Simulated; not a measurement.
# O6B2Tl6, PBE: a self-consistent calculation at fixed positions

Program: an electronic-structure code (development build), plane waves with its own PAW datasets. The cell is a slab in vacuum. It was generated, and needn't be a real material.

## Input

Lengths are in Å, energies in eV and positions fractional. Keys for the starting density, mixing and convergence are left out.

```yaml
crystal:
  lattice:
    - [9.870673, 0.0, 0.0]
    - [-4.25929, 8.030677, 0.0]
    - [0.0, 0.0, 15.357703]
  atoms:
    - { symbol: O, position: [0.725283, 0.239682, 0.172744] }
    - { symbol: O, position: [0.492106, 0.605257, 0.095261] }
    - { symbol: O, position: [0.935739, 0.470881, 0.111529] }
    - { symbol: O, position: [0.508893, 0.881261, 0.092081] }
    - { symbol: O, position: [0.740653, 0.505705, 0.168419] }
    - { symbol: O, position: [0.290057, 0.650914, 0.161674] }
    - { symbol: B, position: [0.790071, 0.386354, 0.151818] }
    - { symbol: B, position: [0.438927, 0.714184, 0.119229] }
    - { symbol: Tl, position: [0.31745, 0.365728, 0.014379] }
    - { symbol: Tl, position: [0.108857, 0.369786, 0.197402] }
    - { symbol: Tl, position: [0.780471, 0.009492, 0.15077] }
    - { symbol: Tl, position: [0.733402, 0.661486, 0.037139] }
    - { symbol: Tl, position: [0.124278, 0.737112, 0.063845] }
    - { symbol: Tl, position: [0.454471, 0.108019, 0.117831] }
kpoints:
  mp_grid: { grid: [2, 3, 1], shift: [0.0, 0.0, 0.0] }
magnetization:
  spin_polarized: false
scf:
  occupations: { method: fermi_dirac }
  lower_state_search: "off"
hamiltonian:
  pseudopotentials: { kind: paw }
  xc: pbe
basis:
  ecutwfc: 420
```

## Result

- Free energy: -72381.2505 eV per cell, -5170.0893 eV per atom (its zero depends on the PAW datasets)
- Energy extrapolated to zero smearing: -72381.2101 eV per cell
- Valence electrons: 120
- k-points at the start of the run: 4
- Spin: not polarised

Electrons near each atom are the smooth valence density's integral over a sphere (radii in Å: O 0.95, B 1.15, Tl 1.40). The spheres may overlap, only waves up to 11 Å⁻¹ are summed, and the values aren't ionic charges.

| Atom | Electrons |
|---|---|
| O 1 | 5.95 |
| O 2 | 5.80 |
| O 3 | 5.73 |
| O 4 | 5.76 |
| O 5 | 5.70 |
| O 6 | 5.70 |
| B 7 | 5.85 |
| B 8 | 4.93 |
| Tl 9 | 11.14 |
| Tl 10 | 11.15 |
| Tl 11 | 11.16 |
| Tl 12 | 11.18 |
| Tl 13 | 11.15 |
| Tl 14 | 11.15 |

Long-wave Fourier components of the smooth valence density, as its integral over the cell times exp(-iG·r), in electrons:

| h k l | d, Å | Re | Im |
|---|---|---|---|
| 0 0 1 | 15.358 | 84.2 | -70.1 |
| 1 0 0 | 8.720 | -8.47 | 3.63 |
| 1 -1 0 | 8.091 | -10.1 | 10.2 |
| 0 1 0 | 8.031 | -19.8 | 2.97 |
| 0 0 2 | 7.679 | 13.7 | -81.7 |
| 1 0 1 | 7.583 | -3.59 | 1.51 |
| 1 0 -1 | 7.583 | -17.5 | -0.97 |
| 1 -1 1 | 7.158 | 10.7 | 18.0 |
| 1 -1 -1 | 7.158 | -13.5 | -16.0 |
| 0 1 1 | 7.117 | -18.5 | 17.7 |
| 0 1 -1 | 7.117 | -9.65 | 0.95 |
| 1 0 2 | 5.763 | -2.14 | 0.52 |
| 1 0 -2 | 5.763 | -18.8 | -15.8 |
| 1 -1 2 | 5.570 | 23.2 | 5.87 |

This state isn't known to be the ground state.
